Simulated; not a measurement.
# Re3Tl4Li4, a composed functional: a self-consistent calculation at fixed positions

Program: an electronic-structure code (development build), plane waves with its own PAW datasets. The cell is a known structure type with other elements put in, at an estimated volume. It was generated, and needn't be a real material.

## Input

Lengths are in Å, energies in eV and positions fractional. Keys for the starting density, mixing and convergence are left out.

```yaml
crystal:
  lattice:
    - [0.0, 6.841616, 0.0]
    - [4.485796, 0.0, 0.0]
    - [2.242898, 3.420808, -7.459636]
  atoms:
    - { symbol: Re, position: [0.0, 0.0, 0.0] }
    - { symbol: Re, position: [0.6315, 0.1315, 0.737] }
    - { symbol: Re, position: [0.3685, 0.8685, 0.263] }
    - { symbol: Tl, position: [0.67334, 0.5, 0.0] }
    - { symbol: Tl, position: [0.32666, 0.5, 0.0] }
    - { symbol: Tl, position: [0.21219, 0.21219, 0.57562] }
    - { symbol: Tl, position: [0.78781, 0.78781, 0.42438] }
    - { symbol: Li, position: [0.6221, 0.3211, 0.3578] }
    - { symbol: Li, position: [0.0201, 0.3211, 0.3578] }
    - { symbol: Li, position: [0.3779, 0.6789, 0.6422] }
    - { symbol: Li, position: [0.9799, 0.6789, 0.6422] }
kpoints:
  mp_grid: { grid: [3, 4, 3], shift: [0.0, 0.0, 0.5] }
magnetization:
  spin_polarized: false
scf:
  occupations: { method: gaussian, width: 0.0111 }
  lower_state_search: "off"
hamiltonian:
  pseudopotentials: { kind: paw }
  xc: { exchange: r2scan, correlation: pbe }
basis:
  ecutwfc: 500
```

## Result

- Free energy: -79269.4332 eV per cell, -7206.3121 eV per atom (its zero depends on the PAW datasets)
- Energy extrapolated to zero smearing: -79269.4330 eV per cell
- Valence electrons: 109
- k-points at the start of the run: 14
- Spin: not polarised

Electrons near each atom are the smooth valence density's integral over a sphere (radii in Å: Re 1.40, Tl 1.40, Li 1.40). The spheres may overlap, only waves up to 11 Å⁻¹ are summed, and the values aren't ionic charges.

| Atom | Electrons |
|---|---|
| Re 1 | 13.00 |
| Re 2 | 13.09 |
| Re 3 | 13.09 |
| Tl 4 | 11.48 |
| Tl 5 | 11.48 |
| Tl 6 | 11.34 |
| Tl 7 | 11.34 |
| Li 8 | 2.83 |
| Li 9 | 2.83 |
| Li 10 | 2.83 |
| Li 11 | 2.83 |

Long-wave Fourier components of the smooth valence density, as its integral over the cell times exp(-iG·r), in electrons:

| h k l | d, Å | Re | Im |
|---|---|---|---|
| 0 0 1 | 7.460 | 7.05 | 0.00 |
| 1 0 0 | 6.219 | -8.16 | 0.00 |
| 1 0 1 | 6.219 | -8.16 | 0.00 |
| 0 1 0 | 4.296 | 7.82 | 0.00 |
| 0 1 1 | 4.296 | 7.82 | 0.00 |
| 1 0 -1 | 4.023 | 4.64 | 0.00 |
| 1 0 2 | 4.023 | 4.64 | 0.00 |
| 1 1 1 | 3.751 | 12.1 | 0.00 |
| 1 -1 0 | 3.751 | 12.1 | 0.00 |
| 0 0 2 | 3.730 | 15.3 | 0.00 |
| 2 0 1 | 3.421 | 28.2 | 0.00 |
| 1 1 0 | 3.351 | 5.62 | 0.00 |
| 1 1 2 | 3.351 | 5.62 | 0.00 |
| 1 -1 1 | 3.351 | 5.62 | 0.00 |

This state isn't known to be the ground state.
